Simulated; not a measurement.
# Ag2Cd4Ga2S8, a composed functional: a self-consistent calculation at fixed positions

Program: an electronic-structure code (development build), plane waves with its own PAW datasets. The cell is a known structure type with other elements put in, at an estimated volume, with no exact symmetry. It was generated, and needn't be a real material.

## Input

Lengths are in Å, energies in eV and positions fractional. Keys for the starting density, mixing and convergence are left out.

```yaml
crystal:
  lattice:
    - [8.51817142, 0.13545741, -0.05867091]
    - [0.1154856, 6.73183545, -0.17561534]
    - [-0.04758385, -0.16706159, 6.80831912]
  atoms:
    - { symbol: Ag, position: [0.000381, 0.373862, 0.485649] }
    - { symbol: Ag, position: [0.49561, 0.66855, 0.972366] }
    - { symbol: Cd, position: [0.23582, 0.810534, 0.514704] }
    - { symbol: Cd, position: [0.245497, 0.190939, 0.012075] }
    - { symbol: Cd, position: [0.726414, 0.820308, 0.505994] }
    - { symbol: Cd, position: [0.728699, 0.196923, 0.062764] }
    - { symbol: Ga, position: [0.497858, 0.325144, 0.521826] }
    - { symbol: Ga, position: [0.009451, 0.683935, 0.023415] }
    - { symbol: S, position: [0.255544, 0.168968, 0.398038] }
    - { symbol: S, position: [0.250781, 0.836651, 0.90554] }
    - { symbol: S, position: [0.752258, 0.196675, 0.393882] }
    - { symbol: S, position: [0.7443, 0.84348, 0.892581] }
    - { symbol: S, position: [0.981275, 0.675222, 0.341522] }
    - { symbol: S, position: [0.501549, 0.338803, 0.843823] }
    - { symbol: S, position: [0.514032, 0.64564, 0.385486] }
    - { symbol: S, position: [0.001451, 0.34075, 0.890014] }
kpoints:
  mp_grid: { grid: [2, 3, 3], shift: [0.0, 0.0, 0.0] }
magnetization:
  spin_polarized: false
scf:
  occupations: { method: gaussian, width: 0.0201 }
  lower_state_search: "off"
hamiltonian:
  pseudopotentials: { kind: paw }
  xc: { exchange: { rpw86: 0.31, pbe: 0.69 }, correlation: lda }
basis:
  ecutwfc: 420
```

## Result

- Free energy: -63659.2981 eV per cell, -3978.7061 eV per atom (its zero depends on the PAW datasets)
- Energy extrapolated to zero smearing: -63659.2981 eV per cell
- Valence electrons: 192
- k-points at the start of the run: 10
- Spin: not polarised

Electrons near each atom are the smooth valence density's integral over a sphere (radii in Å: Ag 1.40, Cd 1.40, Ga 1.40, S 1.32). The spheres may overlap, only waves up to 11 Å⁻¹ are summed, and the values aren't ionic charges.

| Atom | Electrons |
|---|---|
| Ag 1 | 18.15 |
| Ag 2 | 18.19 |
| Cd 3 | 18.63 |
| Cd 4 | 18.76 |
| Cd 5 | 18.78 |
| Cd 6 | 18.82 |
| Ga 7 | 12.09 |
| Ga 8 | 11.99 |
| S 9 | 5.34 |
| S 10 | 5.42 |
| S 11 | 5.48 |
| S 12 | 5.31 |
| S 13 | 5.55 |
| S 14 | 5.52 |
| S 15 | 5.42 |
| S 16 | 5.33 |

Long-wave Fourier components of the smooth valence density, as the integral over the cell of the density times exp(-iG·r), in electrons:

| h k l | d, Å | Re | Im |
|---|---|---|---|
| 1 0 0 | 8.514 | -3.44 | -0.56 |
| 0 0 1 | 6.801 | -1.23 | -4.94 |
| 0 1 0 | 6.723 | -4.97 | 1.53 |
| 1 1 0 | 5.362 | -2.44 | -4.96 |
| 1 0 -1 | 5.347 | -15.8 | 5.37 |
| 1 0 1 | 5.282 | -2.43 | -11.4 |
| 1 -1 0 | 5.195 | -4.49 | 4.46 |
| 0 1 -1 | 4.906 | 10.9 | -12.2 |
| 0 1 1 | 4.665 | -5.34 | -15.0 |
| 1 1 -1 | 4.313 | 4.47 | -1.25 |
| 2 0 0 | 4.257 | -11.4 | -12.7 |
| 1 -1 1 | 4.192 | 6.08 | 7.37 |
| 1 1 1 | 4.116 | 11.1 | -0.52 |
| 1 -1 -1 | 4.068 | 9.07 | -8.14 |

This state isn't known to be the ground state.
